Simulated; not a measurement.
# ReO6Sr2Zn, a composed functional: a self-consistent calculation at fixed positions

Program: an electronic-structure code (development build), plane waves with its own PAW datasets. The cell is strained, with displaced atoms. It was generated, and needn't be a real material.

## Input

Lengths are in Å, energies in eV and positions fractional. Keys for the starting density, mixing and convergence are left out.

```yaml
crystal:
  lattice:
    - [-0.043576, 5.663028, 0.063534]
    - [5.95347, -0.043576, -0.068913]
    - [3.004393, 2.76414, -3.90876]
  atoms:
    - { symbol: Re, position: [0.523501, 0.516213, 0.970864] }
    - { symbol: O, position: [0.201697, 0.238302, 0.521328] }
    - { symbol: O, position: [0.76776, 0.741995, 0.509009] }
    - { symbol: O, position: [0.216526, 0.288939, 0.998985] }
    - { symbol: O, position: [0.250777, 0.75984, 0.999649] }
    - { symbol: O, position: [0.746435, 0.683058, 0.021962] }
    - { symbol: O, position: [0.642186, 0.195109, 0.055008] }
    - { symbol: Sr, position: [0.735813, 0.219376, 0.515313] }
    - { symbol: Sr, position: [0.258155, 0.733846, 0.502161] }
    - { symbol: Zn, position: [0.997459, 0.028628, 0.972025] }
kpoints:
  mp_grid: { grid: [4, 4, 5], shift: [0.5, 0.5, 0.5] }
magnetization:
  spin_polarized: false
scf:
  occupations: { method: cold, width: 0.0876 }
  lower_state_search: "off"
hamiltonian:
  pseudopotentials: { kind: paw }
  xc:
    exchange: { pbe: { weight: 1.0, kappa: 1.152, mu: 0.2758 } }
    correlation: { pbe: { weight: 1.0, beta: 0.0517 } }
basis:
  ecutwfc: 420
```

## Result

- Free energy: -24948.0831 eV per cell, -2494.8083 eV per atom (its zero depends on the PAW datasets)
- Energy extrapolated to zero smearing: -24948.0790 eV per cell
- Valence electrons: 83
- k-points at the start of the run: 40
- Spin: not polarised

Electrons near each atom are the smooth valence density's integral over a sphere (radii in Å: Re 1.40, O 0.95, Sr 1.40, Zn 1.40). The spheres may overlap, only waves up to 11 Å⁻¹ are summed, and the values aren't ionic charges.

| Atom | Electrons |
|---|---|
| Re 1 | 14.47 |
| O 2 | 5.74 |
| O 3 | 5.79 |
| O 4 | 5.69 |
| O 5 | 5.63 |
| O 6 | 5.77 |
| O 7 | 5.73 |
| Sr 8 | 8.01 |
| Sr 9 | 8.06 |
| Zn 10 | 11.89 |

Long-wave Fourier components of the smooth valence density, as its integral over the cell times exp(-iG·r), in electrons:

| h k l | d, Å | Re | Im |
|---|---|---|---|
| 0 1 1 | 4.789 | -3.40 | -0.97 |
| 0 1 0 | 4.680 | -1.81 | -0.72 |
| 1 0 0 | 4.634 | -2.07 | 0.59 |
| 1 0 1 | 4.535 | -2.59 | 1.26 |
| 1 -1 0 | 4.132 | 16.8 | 1.69 |
| 1 1 1 | 4.072 | 16.9 | 0.23 |
| 0 0 1 | 3.905 | 17.1 | 2.74 |
| 0 2 1 | 2.976 | 17.9 | -1.06 |
| 1 -1 -1 | 2.886 | 16.4 | -5.63 |
| 2 0 1 | 2.831 | 17.1 | -3.61 |
| 1 1 2 | 2.819 | 15.1 | 3.67 |
| 1 1 0 | 2.818 | 13.6 | -1.47 |
| 1 -1 1 | 2.792 | 13.6 | 2.50 |
| 1 -2 -1 | 2.534 | -1.66 | 2.66 |

This state isn't known to be the ground state.
